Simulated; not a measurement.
# CuZn15Se16, PBE +U: a self-consistent calculation at fixed positions

Program: an electronic-structure code (development build), plane waves with its own PAW datasets. The cell is a crystal's, with a point defect. It was generated, and needn't be a real material.

## Input

Lengths are in Å, energies in eV and positions fractional. Keys for the starting density, mixing and convergence are left out.

```yaml
crystal:
  lattice:
    - [-5.64903903, 5.64903903, 5.64903903]
    - [5.64903903, -5.64903903, 5.64903903]
    - [5.64903903, 5.64903903, -5.64903903]
  atoms:
    - { symbol: Cu, position: [0.0, 0.0, 0.0], spin: 1.0 }
    - { symbol: Zn, position: [0.0, 0.25, 0.75] }
    - { symbol: Zn, position: [0.0, 0.5, 0.5] }
    - { symbol: Zn, position: [0.0, 0.75, 0.25] }
    - { symbol: Zn, position: [0.25, 0.0, 0.75] }
    - { symbol: Zn, position: [0.25, 0.25, 0.5] }
    - { symbol: Zn, position: [0.25, 0.5, 0.25] }
    - { symbol: Zn, position: [0.25, 0.75, 0.0] }
    - { symbol: Zn, position: [0.5, 0.0, 0.5] }
    - { symbol: Zn, position: [0.5, 0.25, 0.25] }
    - { symbol: Zn, position: [0.5, 0.5, 0.0] }
    - { symbol: Zn, position: [0.5, 0.75, 0.75] }
    - { symbol: Zn, position: [0.75, 0.0, 0.25] }
    - { symbol: Zn, position: [0.75, 0.25, 0.0] }
    - { symbol: Zn, position: [0.75, 0.5, 0.75] }
    - { symbol: Zn, position: [0.75, 0.75, 0.5] }
    - { symbol: Se, position: [0.25, 0.25, 0.25] }
    - { symbol: Se, position: [0.25, 0.5, 0.0] }
    - { symbol: Se, position: [0.25, 0.75, 0.75] }
    - { symbol: Se, position: [0.25, 0.0, 0.5] }
    - { symbol: Se, position: [0.5, 0.25, 0.0] }
    - { symbol: Se, position: [0.5, 0.5, 0.75] }
    - { symbol: Se, position: [0.5, 0.75, 0.5] }
    - { symbol: Se, position: [0.5, 0.0, 0.25] }
    - { symbol: Se, position: [0.75, 0.25, 0.75] }
    - { symbol: Se, position: [0.75, 0.5, 0.5] }
    - { symbol: Se, position: [0.75, 0.75, 0.25] }
    - { symbol: Se, position: [0.75, 0.0, 0.0] }
    - { symbol: Se, position: [0.0, 0.25, 0.5] }
    - { symbol: Se, position: [0.0, 0.5, 0.25] }
    - { symbol: Se, position: [0.0, 0.75, 0.0] }
    - { symbol: Se, position: [0.0, 0.0, 0.75] }
kpoints:
  mp_grid: { grid: [3, 3, 3], shift: [0.0, 0.0, 0.0] }
magnetization:
  spin_polarized: true
scf:
  occupations: { method: fermi_dirac, width: 0.0139 }
hamiltonian:
  pseudopotentials: { kind: paw }
  xc: pbe
  hubbard:
    projectors: all-electron-ortho-atomic
    sites: [{ species: Cu, l: d, u_eff: 5.97 }]
basis:
  ecutwfc: 420
```

## Result

- Free energy: -143936.4002 eV per cell, -4498.0125 eV per atom (its zero depends on the PAW datasets)
- Energy extrapolated to zero smearing: -143936.3978 eV per cell
- Valence electrons: 455
- k-points at the start of the run: 4
- Spin: collinear, with every site's spin moment under 0.01 μB

Electrons near each atom are the smooth valence density's integral over a sphere (radii in Å: Cu 1.40, Zn 1.40, Se 1.40). The spheres may overlap, only waves up to 11 Å⁻¹ are summed, and the values aren't ionic charges.

| Atom | Electrons |
|---|---|
| Cu 1 | 18.52 |
| Zn 2 | 11.30 |
| Zn 3 | 11.30 |
| Zn 4 | 11.30 |
| Zn 5 | 11.30 |
| Zn 6 | 11.30 |
| Zn 7 | 11.30 |
| Zn 8 | 11.30 |
| Zn 9 | 11.30 |
| Zn 10 | 11.30 |
| Zn 11 | 11.30 |
| Zn 12 | 11.30 |
| Zn 13 | 11.30 |
| Zn 14 | 11.30 |
| Zn 15 | 11.30 |
| Zn 16 | 11.30 |
| Se 17 | 15.09 |
| Se 18 | 15.13 |
| Se 19 | 15.13 |
| Se 20 | 15.13 |
| Se 21 | 15.13 |
| Se 22 | 15.13 |
| Se 23 | 15.13 |
| Se 24 | 15.13 |
| Se 25 | 15.13 |
| Se 26 | 15.13 |
| Se 27 | 15.13 |
| Se 28 | 15.09 |
| Se 29 | 15.13 |
| Se 30 | 15.13 |
| Se 31 | 15.09 |
| Se 32 | 15.09 |

Eigenvalues of the Hubbard occupation matrices (spin up; spin down):

- Cu 1 3d: 0.98 0.98 0.98 0.99 0.99; 0.98 0.98 0.98 0.99 0.99

Long-wave Fourier components of the smooth valence density, as its integral over the cell times exp(-iG·r), in electrons:

| h k l | d, Å | Re | Im |
|---|---|---|---|
| 0 0 1 | 7.989 | 7.01 | 0.00 |
| 0 1 0 | 7.989 | 7.01 | 0.00 |
| 0 1 -1 | 7.989 | 7.01 | 0.00 |
| 1 0 0 | 7.989 | 7.01 | 0.00 |
| 1 0 -1 | 7.989 | 7.01 | 0.00 |
| 1 -1 0 | 7.989 | 7.01 | 0.00 |
| 1 1 -1 | 5.649 | 6.87 | 0.00 |
| 1 -1 1 | 5.649 | 6.87 | 0.00 |
| 1 -1 -1 | 5.649 | 6.87 | 0.00 |
| 0 1 1 | 4.612 | 6.77 | 0.04 |
| 0 1 -2 | 4.612 | 6.77 | 0.04 |
| 0 2 -1 | 4.612 | 6.77 | -0.04 |
| 1 0 1 | 4.612 | 6.77 | 0.04 |
| 1 0 -2 | 4.612 | 6.77 | 0.04 |

This state isn't known to be the ground state.
